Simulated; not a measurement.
# MgPt3Ge4Ca2Be4, revPBE: a self-consistent calculation at fixed positions

Program: an electronic-structure code (development build), plane waves with its own PAW datasets. The cell is a stack of two films. It was generated, and needn't be a real material.

## Input

Lengths are in Å, energies in eV and positions fractional. Keys for the starting density, mixing and convergence are left out.

```yaml
crystal:
  lattice:
    - [3.924445, -0.080557, -0.026729]
    - [-0.080557, 3.919162, 0.127189]
    - [-0.098474, 0.468576, 14.63485]
  atoms:
    - { symbol: Mg, position: [0.398254, 0.033223, 0.203704] }
    - { symbol: Pt, position: [0.829399, 0.551225, 0.186394] }
    - { symbol: Pt, position: [0.448307, 0.599228, 0.054725] }
    - { symbol: Pt, position: [0.876761, 0.095173, 0.06795] }
    - { symbol: Ge, position: [0.241252, 0.185196, 0.5014] }
    - { symbol: Ge, position: [0.714327, 0.691118, 0.671372] }
    - { symbol: Ca, position: [0.196789, 0.185989, 0.771305] }
    - { symbol: Ca, position: [0.718178, 0.696269, 0.399189] }
    - { symbol: Be, position: [0.210245, 0.216109, 0.298152] }
    - { symbol: Be, position: [0.681129, 0.708905, 0.85105] }
    - { symbol: Ge, position: [0.706579, 0.188552, 0.921078] }
    - { symbol: Ge, position: [0.229364, 0.660855, 0.919221] }
    - { symbol: Be, position: [0.758278, 0.182637, 0.573941] }
    - { symbol: Be, position: [0.202232, 0.63578, 0.590029] }
kpoints:
  mp_grid: { grid: [5, 5, 2], shift: [0.0, 0.5, 0.0] }
magnetization:
  spin_polarized: false
scf:
  occupations: { method: fermi_dirac, width: 0.0122 }
  lower_state_search: "off"
hamiltonian:
  pseudopotentials: { kind: paw }
  xc: revpbe
basis:
  ecutwfc: 420
```

## Result

- Free energy: -60731.0050 eV per cell, -4337.9289 eV per atom (its zero depends on the PAW datasets)
- Energy extrapolated to zero smearing: -60731.0032 eV per cell
- Valence electrons: 148
- k-points at the start of the run: 26
- Spin: not polarised

Electrons near each atom are the smooth valence density's integral over a sphere (radii in Å: Mg 1.40, Pt 1.40, Ge 1.40, Ca 1.40, Be 1.31). The spheres may overlap, only waves up to 11 Å⁻¹ are summed, and the values aren't ionic charges.

| Atom | Electrons |
|---|---|
| Mg 1 | 9.50 |
| Pt 2 | 17.22 |
| Pt 3 | 17.45 |
| Pt 4 | 17.33 |
| Ge 5 | 13.16 |
| Ge 6 | 13.10 |
| Ca 7 | 8.60 |
| Ca 8 | 8.44 |
| Be 9 | 1.85 |
| Be 10 | 2.44 |
| Ge 11 | 13.49 |
| Ge 12 | 13.67 |
| Be 13 | 2.02 |
| Be 14 | 1.99 |

Long-wave Fourier components of the smooth valence density, as its integral over the cell times exp(-iG·r), in electrons:

| h k l | d, Å | Re | Im |
|---|---|---|---|
| 0 0 1 | 14.611 | 36.8 | -7.94 |
| 0 0 2 | 7.306 | 18.0 | -18.5 |
| 0 0 3 | 4.870 | -7.79 | -3.43 |
| 1 0 0 | 3.922 | -5.49 | 11.6 |
| 0 1 0 | 3.911 | -5.84 | 2.13 |
| 0 1 1 | 3.840 | -3.20 | 3.40 |
| 1 0 -1 | 3.799 | -10.6 | 7.34 |
| 1 0 1 | 3.777 | 5.43 | 8.04 |
| 0 1 -1 | 3.719 | -5.85 | -0.95 |
| 0 0 4 | 3.653 | 0.09 | 21.1 |
| 0 1 2 | 3.543 | 8.72 | -5.06 |
| 1 0 -2 | 3.472 | -16.8 | -8.62 |
| 1 0 2 | 3.439 | 9.83 | -9.58 |
| 0 1 -2 | 3.360 | -2.06 | -11.7 |

This state isn't known to be the ground state.
